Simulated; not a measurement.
# Si2O6V2, a composed functional: a self-consistent calculation at fixed positions

Program: an electronic-structure code (development build), plane waves with its own PAW datasets. The cell is a known structure type with other elements put in, then strained and with its atoms displaced. It was generated, and needn't be a real material.

## Input

Lengths are in Å, energies in eV and positions fractional. Keys for the starting density, mixing and convergence are left out.

```yaml
crystal:
  lattice:
    - [2.305773, 4.039164, -0.029225]
    - [-2.575292, 4.194771, -0.102232]
    - [0.166046, -2.823867, 5.300312]
  atoms:
    - { symbol: Si, position: [0.250707, 0.234883, 0.742798] }
    - { symbol: Si, position: [0.746916, 0.736229, 0.253412] }
    - { symbol: O, position: [0.952256, 0.227122, 0.745047] }
    - { symbol: O, position: [0.569619, 0.941047, 0.770343] }
    - { symbol: O, position: [0.244836, 0.570448, 0.756506] }
    - { symbol: O, position: [0.054076, 0.74202, 0.248263] }
    - { symbol: O, position: [0.459748, 0.051273, 0.251227] }
    - { symbol: O, position: [0.758806, 0.449222, 0.263064] }
    - { symbol: V, position: [0.986616, 0.002505, 0.998063] }
    - { symbol: V, position: [0.512775, 0.482886, 0.507822] }
kpoints:
  mp_grid: { grid: [5, 5, 4], shift: [0.0, 0.0, 0.0] }
magnetization:
  spin_polarized: false
scf:
  occupations: { method: tetrahedron }
  lower_state_search: "off"
hamiltonian:
  pseudopotentials: { kind: paw }
  xc: { exchange: { rpw86: 0.31, slater: 0.69 }, correlation: lyp }
basis:
  ecutwfc: 420
```

## Result

- Free energy: -10295.3942 eV per cell, -1029.5394 eV per atom (its zero depends on the PAW datasets)
- Valence electrons: 70
- k-points at the start of the run: 51
- Spin: not polarised

Electrons near each atom are the smooth valence density's integral over a sphere (radii in Å: Si 1.40, O 0.95, V 1.40). The spheres may overlap, only waves up to 11 Å⁻¹ are summed, and the values aren't ionic charges.

| Atom | Electrons |
|---|---|
| Si 1 | 7.98 |
| Si 2 | 8.92 |
| O 3 | 5.98 |
| O 4 | 5.92 |
| O 5 | 5.81 |
| O 6 | 5.92 |
| O 7 | 5.92 |
| O 8 | 5.99 |
| V 9 | 12.42 |
| V 10 | 12.31 |

Long-wave Fourier components of the smooth valence density, as its integral over the cell times exp(-iG·r), in electrons:

| h k l | d, Å | Re | Im |
|---|---|---|---|
| 0 0 1 | 5.253 | 0.16 | 0.58 |
| 0 1 0 | 4.118 | 0.69 | -0.33 |
| 1 1 -1 | 4.005 | -0.51 | -0.86 |
| 1 0 0 | 3.957 | 0.57 | 2.31 |
| 0 1 -1 | 3.850 | 13.7 | 0.58 |
| 1 0 -1 | 3.609 | 11.7 | -0.29 |
| 1 1 0 | 3.600 | 12.7 | 1.29 |
| 1 1 -2 | 2.887 | 20.4 | 1.85 |
| 0 1 1 | 2.852 | 21.0 | 2.17 |
| 1 0 1 | 2.846 | 20.1 | -0.31 |
| 0 0 2 | 2.627 | -10.7 | 1.17 |
| 0 1 -2 | 2.595 | 0.23 | -2.59 |
| 1 0 -2 | 2.483 | 0.16 | 1.02 |
| 1 1 1 | 2.466 | -0.52 | 2.55 |

This state isn't known to be the ground state.
